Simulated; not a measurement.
# Be, PBE: a self-consistent calculation at fixed positions

Program: an electronic-structure code (development build), plane waves with its own PAW datasets. The cell is a known structure type with other elements put in, at an estimated volume. It was generated, and needn't be a real material.

## Input

Lengths are in Å, energies in eV and positions fractional. Keys for the starting density, mixing and convergence are left out.

```yaml
crystal:
  lattice:
    - [0.0, 1.610542, 1.610542]
    - [1.610542, 0.0, 1.610542]
    - [1.610542, 1.610542, 0.0]
  atoms:
    - { symbol: Be, position: [0.0, 0.0, 0.0] }
kpoints:
  mp_grid: { grid: [9, 9, 9], shift: [0.0, 0.0, 0.0] }
magnetization:
  spin_polarized: false
scf:
  occupations: { method: fermi_dirac }
  lower_state_search: "off"
hamiltonian:
  pseudopotentials: { kind: paw }
  xc: pbe
basis:
  ecutwfc: 420
```

## Result

- Free energy: -92.6821 eV per cell, -92.6821 eV per atom (its zero depends on the PAW datasets)
- Energy extrapolated to zero smearing: -92.6816 eV per cell
- Valence electrons: 2
- k-points at the start of the run: 35
- Spin: not polarised

Electrons near each atom are the smooth valence density's integral over a sphere (radii in Å: Be 1.31). The spheres may overlap, only waves up to 11 Å⁻¹ are summed, and the values aren't ionic charges.

| Atom | Electrons |
|---|---|
| Be 1 | 2.26 |

Long-wave Fourier components of the smooth valence density, as its integral over the cell times exp(-iG·r), in electrons:

| h k l | d, Å | Re | Im |
|---|---|---|---|
| 0 1 1 | 1.611 | -0.06 | 0.00 |
| 1 0 1 | 1.611 | -0.06 | 0.00 |
| 1 1 0 | 1.611 | -0.06 | 0.00 |
| 0 1 -1 | 1.139 | -0.03 | 0.00 |
| 1 0 -1 | 1.139 | -0.03 | 0.00 |
| 1 1 2 | 1.139 | -0.03 | 0.00 |
| 1 2 1 | 1.139 | -0.03 | 0.00 |
| 1 -1 0 | 1.139 | -0.03 | 0.00 |
| 2 1 1 | 1.139 | -0.03 | 0.00 |

This state isn't known to be the ground state.
